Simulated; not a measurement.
# Ir2Se8Sn2Cu4, PBEsol +U: a self-consistent calculation at fixed positions

Program: an electronic-structure code (development build), plane waves with its own PAW datasets. The cell is a slab in vacuum. It was generated, and needn't be a real material.

## Input

Lengths are in Å, energies in eV and positions fractional. Keys for the starting density, mixing and convergence are left out.

```yaml
crystal:
  lattice:
    - [7.143501, 0.0, 0.0]
    - [2.313765, -5.250422, 0.0]
    - [0.0, 0.0, 22.600996]
  atoms:
    - { symbol: Ir, position: [0.332845, 0.821128, 0.192475], spin: 1.0 }
    - { symbol: Ir, position: [0.765106, 0.621196, 0.429513], spin: 1.0 }
    - { symbol: Se, position: [0.812077, 0.31811, 0.040842] }
    - { symbol: Se, position: [0.20208, 0.134271, 0.27453] }
    - { symbol: Se, position: [0.408969, 0.990657, 0.105624] }
    - { symbol: Se, position: [0.833087, 0.875984, 0.334864] }
    - { symbol: Se, position: [0.014913, 0.784152, 0.170197] }
    - { symbol: Se, position: [0.438031, 0.552841, 0.391152] }
    - { symbol: Se, position: [0.626398, 0.439595, 0.200172] }
    - { symbol: Se, position: [0.05048, 0.306342, 0.442078] }
    - { symbol: Sn, position: [0.124026, 0.432127, 0.079236] }
    - { symbol: Sn, position: [0.538876, 0.255183, 0.31326] }
    - { symbol: Cu, position: [0.749771, 0.116577, 0.134848], spin: 1.0 }
    - { symbol: Cu, position: [0.126108, 0.957371, 0.367376], spin: 1.0 }
    - { symbol: Cu, position: [0.539833, 0.732867, 0.012082], spin: 1.0 }
    - { symbol: Cu, position: [0.965748, 0.549355, 0.251119], spin: 1.0 }
kpoints:
  mp_grid: { grid: [3, 4, 1], shift: [0.5, 0.0, 0.0] }
magnetization:
  spin_polarized: true
scf:
  occupations: { method: fermi_dirac }
hamiltonian:
  pseudopotentials: { kind: paw }
  xc: pbesol
  hubbard:
    projectors: all-electron-ortho-atomic
    sites:
      - { species: Cu, l: d, u_eff: 4.92 }
      - { species: Ir, l: d, u_eff: 3.05 }
basis:
  ecutwfc: 420
```

## Result

- Free energy: -105234.4846 eV per cell, -6577.1553 eV per atom (its zero depends on the PAW datasets)
- Energy extrapolated to zero smearing: -105234.3685 eV per cell
- Valence electrons: 266
- k-points at the start of the run: 7
- Spin: collinear

Electrons near each atom are the smooth valence density's integral over a sphere (radii in Å: Ir 1.40, Se 1.40, Sn 1.40, Cu 1.40). The spheres may overlap, only waves up to 11 Å⁻¹ are summed, and the values aren't ionic charges. The spin moments are the program's own, from other spheres that don't overlap.

| Atom | Electrons | Spin moment, μB |
|---|---|---|
| Ir 1 | 16.11 | 0.12 |
| Ir 2 | 15.92 | 0.36 |
| Se 3 | 14.91 | 0.00 |
| Se 4 | 15.02 | -0.01 |
| Se 5 | 15.09 | 0.00 |
| Se 6 | 15.10 | 0.00 |
| Se 7 | 15.18 | 0.00 |
| Se 8 | 15.05 | 0.00 |
| Se 9 | 15.08 | 0.00 |
| Se 10 | 15.25 | -0.08 |
| Sn 11 | 12.12 | 0.00 |
| Sn 12 | 12.33 | 0.01 |
| Cu 13 | 18.71 | 0.00 |
| Cu 14 | 18.49 | -0.01 |
| Cu 15 | 18.16 | 0.00 |
| Cu 16 | 18.47 | 0.00 |

Long-wave Fourier components of the smooth valence density, as its integral over the cell times exp(-iG·r), in electrons:

| h k l | d, Å | Re | Im |
|---|---|---|---|
| 0 0 1 | 22.601 | 18.7 | -179 |
| 0 0 2 | 11.300 | -19.4 | -3.45 |
| 0 0 3 | 7.534 | 12.1 | -50.4 |
| 1 0 0 | 6.537 | 13.1 | 13.1 |
| 1 0 1 | 6.279 | -24.5 | -4.36 |
| 1 0 -1 | 6.279 | -25.0 | 27.6 |
| 1 0 2 | 5.658 | -6.54 | 28.9 |
| 1 0 -2 | 5.658 | -21.2 | 4.05 |
| 0 0 4 | 5.650 | -20.0 | 8.37 |
| 1 1 0 | 5.257 | 6.59 | -36.5 |
| 0 1 0 | 5.250 | -4.46 | 9.26 |
| 1 1 1 | 5.121 | -0.55 | -16.1 |
| 1 1 -1 | 5.121 | 7.99 | 3.51 |
| 0 1 1 | 5.114 | 14.4 | -5.48 |

This state isn't known to be the ground state.
